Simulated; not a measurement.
# HgSe4Li, PBE: a self-consistent calculation at fixed positions

Program: an electronic-structure code (development build), plane waves with its own PAW datasets. The cell is a known structure type with other elements put in, at an estimated volume. It was generated, and needn't be a real material.

## Input

Lengths are in Å, energies in eV and positions fractional. Keys for the starting density, mixing and convergence are left out.

```yaml
crystal:
  lattice:
    - [0.0, 0.0, 4.346028]
    - [5.761247, -5.761247, 2.173014]
    - [5.761247, 5.761247, -2.173014]
  atoms:
    - { symbol: Hg, position: [0.0, 0.0, 0.0] }
    - { symbol: Se, position: [0.424, 0.014, 0.282] }
    - { symbol: Se, position: [0.562, 0.282, 0.986] }
    - { symbol: Se, position: [0.156, 0.986, 0.718] }
    - { symbol: Se, position: [0.858, 0.718, 0.014] }
    - { symbol: Li, position: [0.75, 0.5, 0.5] }
kpoints:
  mp_grid: { grid: [5, 3, 3], shift: [0.5, 0.0, 0.0] }
magnetization:
  spin_polarized: false
scf:
  occupations: { method: fermi_dirac }
  lower_state_search: "off"
hamiltonian:
  pseudopotentials: { kind: paw }
  xc: pbe
basis:
  ecutwfc: 420
```

## Result

- Free energy: -35889.3003 eV per cell, -5981.5501 eV per atom (its zero depends on the PAW datasets)
- Energy extrapolated to zero smearing: -35889.0599 eV per cell
- Valence electrons: 87
- k-points at the start of the run: 23
- Spin: not polarised

Electrons near each atom are the smooth valence density's integral over a sphere (radii in Å: Hg 1.40, Se 1.40, Li 1.40). The spheres may overlap, only waves up to 11 Å⁻¹ are summed, and the values aren't ionic charges.

| Atom | Electrons |
|---|---|
| Hg 1 | 18.62 |
| Se 2 | 14.64 |
| Se 3 | 14.64 |
| Se 4 | 14.64 |
| Se 5 | 14.64 |
| Li 6 | 2.02 |

Long-wave Fourier components of the smooth valence density, as its integral over the cell times exp(-iG·r), in electrons:

| h k l | d, Å | Re | Im |
|---|---|---|---|
| 0 0 1 | 8.148 | 40.3 | 0.00 |
| 0 1 0 | 8.148 | 40.3 | 0.00 |
| 0 1 1 | 5.761 | 7.87 | 0.00 |
| 0 1 -1 | 5.761 | 7.87 | 0.00 |
| 0 0 2 | 4.074 | 18.5 | 0.00 |
| 0 2 0 | 4.074 | 18.5 | 0.00 |
| 1 0 0 | 4.066 | 7.17 | 0.22 |
| 1 0 -1 | 4.066 | 7.17 | -0.22 |
| 1 1 0 | 4.066 | 7.17 | -0.22 |
| 1 1 -1 | 4.066 | 7.17 | 0.22 |
| 0 1 2 | 3.644 | -9.42 | 0.00 |
| 0 1 -2 | 3.644 | -19.3 | 0.00 |
| 0 2 1 | 3.644 | -19.3 | 0.00 |
| 0 2 -1 | 3.644 | -9.42 | 0.00 |

This state isn't known to be the ground state.
